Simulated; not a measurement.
# Sn4Sb4, r2SCAN: a self-consistent calculation at fixed positions

Program: an electronic-structure code (development build), plane waves with its own PAW datasets. The cell is strained, with displaced atoms. It was generated, and needn't be a real material.

## Input

Lengths are in Å, energies in eV and positions fractional. Keys for the starting density, mixing and convergence are left out.

```yaml
crystal:
  lattice:
    - [6.09696, -0.009788, -0.101265]
    - [0.05619, 6.251671, 0.034775]
    - [-0.035381, 0.102685, 6.166395]
  atoms:
    - { symbol: Sn, position: [0.013855, 0.001295, 0.976891] }
    - { symbol: Sn, position: [0.505841, 0.489131, 0.977055] }
    - { symbol: Sn, position: [0.00511, 0.48723, 0.480392] }
    - { symbol: Sn, position: [0.517519, 0.994787, 0.503404] }
    - { symbol: Sb, position: [0.51212, 0.508848, 0.508475] }
    - { symbol: Sb, position: [0.998978, 0.026107, 0.499071] }
    - { symbol: Sb, position: [0.493725, 0.010102, 0.025587] }
    - { symbol: Sb, position: [0.021629, 0.507019, 0.004798] }
kpoints:
  mp_grid: { grid: [3, 3, 3], shift: [0.5, 0.5, 0.0] }
magnetization:
  spin_polarized: false
scf:
  occupations: { method: gaussian, width: 0.0817 }
  lower_state_search: "off"
hamiltonian:
  pseudopotentials: { kind: paw }
  xc: r2scan
basis:
  ecutwfc: 500
```

## Result

- Free energy: -50150.7147 eV per cell, -6268.8393 eV per atom (its zero depends on the PAW datasets)
- Energy extrapolated to zero smearing: -50150.7076 eV per cell
- Valence electrons: 116
- k-points at the start of the run: 14
- Spin: not polarised

Electrons near each atom are the smooth valence density's integral over a sphere (radii in Å: Sn 1.40, Sb 1.40). The spheres may overlap, only waves up to 11 Å⁻¹ are summed, and the values aren't ionic charges.

| Atom | Electrons |
|---|---|
| Sn 1 | 12.14 |
| Sn 2 | 12.15 |
| Sn 3 | 12.16 |
| Sn 4 | 12.14 |
| Sb 5 | 13.08 |
| Sb 6 | 13.11 |
| Sb 7 | 13.09 |
| Sb 8 | 13.08 |

Long-wave Fourier components of the smooth valence density, as the integral over the cell of the density times exp(-iG·r), in electrons:

| h k l | d, Å | Re | Im |
|---|---|---|---|
| 0 1 0 | 6.250 | -0.10 | -3.13 |
| 0 0 1 | 6.164 | -0.31 | 0.39 |
| 1 0 0 | 6.096 | -0.04 | -0.86 |
| 0 1 1 | 4.439 | -0.25 | 0.09 |
| 1 0 -1 | 4.384 | 0.12 | -3.55 |
| 1 1 0 | 4.381 | -0.07 | -1.32 |
| 1 -1 0 | 4.347 | 0.02 | 2.30 |
| 0 1 -1 | 4.341 | 0.03 | 1.32 |
| 1 0 1 | 4.287 | -0.19 | -4.87 |
| 1 -1 -1 | 3.607 | -3.67 | -11.7 |
| 1 1 -1 | 3.572 | -3.32 | -1.92 |
| 1 1 1 | 3.570 | -2.94 | 10.1 |
| 1 -1 1 | 3.501 | -3.10 | 0.35 |
| 0 2 0 | 3.125 | 69.4 | -3.05 |

This state isn't known to be the ground state.
